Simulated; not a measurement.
# Te8Cu4Cl4, r2SCAN: a self-consistent calculation at fixed positions

Program: an electronic-structure code (development build), plane waves with its own PAW datasets. The cell is strained, with displaced atoms. It was generated, and needn't be a real material.

## Input

Lengths are in Å, energies in eV and positions fractional. Keys for the starting density, mixing and convergence are left out.

```yaml
crystal:
  lattice:
    - [7.878531, 0.082825, 0.00252]
    - [0.049804, 4.902567, -0.01946]
    - [-2.475137, -0.068718, 10.381712]
  atoms:
    - { symbol: Te, position: [0.955183, 0.271945, 0.359469] }
    - { symbol: Te, position: [0.574362, 0.804475, 0.169982] }
    - { symbol: Te, position: [0.062836, 0.738006, 0.618201] }
    - { symbol: Te, position: [0.442101, 0.216852, 0.855724] }
    - { symbol: Cu, position: [0.06513, 0.674349, 0.274256] }
    - { symbol: Cu, position: [0.417828, 0.165287, 0.263833] }
    - { symbol: Cu, position: [0.966724, 0.318732, 0.74314] }
    - { symbol: Cu, position: [0.570343, 0.888227, 0.767975] }
    - { symbol: Te, position: [0.63962, 0.471742, 0.374425] }
    - { symbol: Te, position: [0.882447, 0.96306, 0.142137] }
    - { symbol: Te, position: [0.353607, 0.499363, 0.64873] }
    - { symbol: Te, position: [0.099957, 0.990232, 0.850027] }
    - { symbol: Cl, position: [0.203374, 0.39164, 0.110942] }
    - { symbol: Cl, position: [0.2832, 0.888804, 0.3952] }
    - { symbol: Cl, position: [0.788022, 0.607959, 0.867733] }
    - { symbol: Cl, position: [0.711258, 0.128895, 0.61985] }
kpoints:
  mp_grid: { grid: [3, 4, 2], shift: [0.0, 0.0, 0.0] }
magnetization:
  spin_polarized: false
scf:
  occupations: { method: gaussian, width: 0.0193 }
  lower_state_search: "off"
hamiltonian:
  pseudopotentials: { kind: paw }
  xc: r2scan
basis:
  ecutwfc: 500
```

## Result

- Free energy: -86819.6691 eV per cell, -5426.2293 eV per atom (its zero depends on the PAW datasets)
- Energy extrapolated to zero smearing: -86819.6691 eV per cell
- Valence electrons: 232
- k-points at the start of the run: 14
- Spin: not polarised

Electrons near each atom are the smooth valence density's integral over a sphere (radii in Å: Te 1.40, Cu 1.40, Cl 1.28). The spheres may overlap, only waves up to 11 Å⁻¹ are summed, and the values aren't ionic charges.

| Atom | Electrons |
|---|---|
| Te 1 | 14.20 |
| Te 2 | 14.22 |
| Te 3 | 14.23 |
| Te 4 | 14.29 |
| Cu 5 | 19.01 |
| Cu 6 | 18.73 |
| Cu 7 | 18.97 |
| Cu 8 | 18.89 |
| Te 9 | 14.18 |
| Te 10 | 14.25 |
| Te 11 | 14.29 |
| Te 12 | 14.32 |
| Cl 13 | 6.22 |
| Cl 14 | 6.32 |
| Cl 15 | 6.26 |
| Cl 16 | 6.27 |

Long-wave Fourier components of the smooth valence density, as its integral over the cell times exp(-iG·r), in electrons:

| h k l | d, Å | Re | Im |
|---|---|---|---|
| 0 0 1 | 10.382 | -9.01 | 0.37 |
| 1 0 0 | 7.663 | 7.85 | -3.91 |
| 1 0 -1 | 6.987 | -11.0 | 4.01 |
| 1 0 1 | 5.579 | -3.59 | 3.87 |
| 0 0 2 | 5.191 | -87.0 | 12.0 |
| 0 1 0 | 4.902 | 10.1 | -3.47 |
| 1 0 -2 | 4.851 | 3.47 | 6.57 |
| 0 1 -1 | 4.446 | 19.0 | -1.58 |
| 0 1 1 | 4.419 | 32.7 | 4.15 |
| 1 1 0 | 4.164 | -14.7 | 10.4 |
| 1 -1 0 | 4.096 | -8.32 | -1.50 |
| 1 1 -1 | 4.055 | -33.2 | -0.80 |
| 1 -1 -1 | 3.972 | 43.7 | 8.04 |
| 2 0 -1 | 3.900 | -3.22 | -1.80 |

This state isn't known to be the ground state.
